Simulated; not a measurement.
# Cd6Sc2, PBE: a self-consistent calculation at fixed positions

Program: an electronic-structure code (development build), plane waves with its own PAW datasets. The cell is a known structure type with other elements put in, then strained and with its atoms displaced. It was generated, and needn't be a real material.

## Input

Lengths are in Å, energies in eV and positions fractional. Keys for the starting density, mixing and convergence are left out.

```yaml
crystal:
  lattice:
    - [6.387149, -0.003838, -0.002723]
    - [-3.196898, 5.529568, -0.012229]
    - [-0.002036, -0.011733, 4.77158]
  atoms:
    - { symbol: Cd, position: [0.750292, 0.634158, 0.247245] }
    - { symbol: Cd, position: [0.167716, 0.833441, 0.685471] }
    - { symbol: Cd, position: [0.312546, 0.17529, 0.215812] }
    - { symbol: Cd, position: [0.157886, 0.338604, 0.744568] }
    - { symbol: Cd, position: [0.846365, 0.195096, 0.276588] }
    - { symbol: Cd, position: [0.65503, 0.842258, 0.775362] }
    - { symbol: Sc, position: [0.285954, 0.655208, 0.319782] }
    - { symbol: Sc, position: [0.643548, 0.290702, 0.757083] }
kpoints:
  mp_grid: { grid: [3, 3, 4], shift: [0.0, 0.0, 0.0] }
magnetization:
  spin_polarized: false
scf:
  occupations: { method: fermi_dirac }
  lower_state_search: "off"
hamiltonian:
  pseudopotentials: { kind: paw }
  xc: pbe
basis:
  ecutwfc: 420
```

## Result

- Free energy: -53798.5998 eV per cell, -6724.8250 eV per atom (its zero depends on the PAW datasets)
- Energy extrapolated to zero smearing: -53798.5345 eV per cell
- Valence electrons: 142
- k-points at the start of the run: 19
- Spin: not polarised

Electrons near each atom are the smooth valence density's integral over a sphere (radii in Å: Cd 1.40, Sc 1.40). The spheres may overlap, only waves up to 11 Å⁻¹ are summed, and the values aren't ionic charges.

| Atom | Electrons |
|---|---|
| Cd 1 | 18.82 |
| Cd 2 | 18.92 |
| Cd 3 | 18.85 |
| Cd 4 | 18.89 |
| Cd 5 | 18.88 |
| Cd 6 | 18.83 |
| Sc 7 | 9.67 |
| Sc 8 | 9.51 |

Long-wave Fourier components of the smooth valence density, as its integral over the cell times exp(-iG·r), in electrons:

| h k l | d, Å | Re | Im |
|---|---|---|---|
| 1 -1 0 | 5.533 | 7.93 | 5.64 |
| 0 1 0 | 5.528 | 3.95 | -5.35 |
| 1 0 0 | 5.528 | 4.06 | -1.40 |
| 0 0 1 | 4.771 | -6.76 | -0.16 |
| 0 1 -1 | 3.621 | 15.7 | -13.2 |
| 1 0 -1 | 3.618 | -20.6 | 5.31 |
| 1 -1 1 | 3.617 | -4.55 | -7.34 |
| 1 -1 -1 | 3.611 | 23.3 | 6.64 |
| 1 0 1 | 3.606 | 7.14 | 6.93 |
| 0 1 1 | 3.603 | -14.3 | 1.38 |
| 1 -2 0 | 3.194 | -15.4 | -2.68 |
| 2 -1 0 | 3.194 | -19.6 | 8.70 |
| 1 1 0 | 3.190 | -12.8 | -9.56 |
| 2 -2 0 | 2.767 | -29.9 | -7.61 |

This state isn't known to be the ground state.
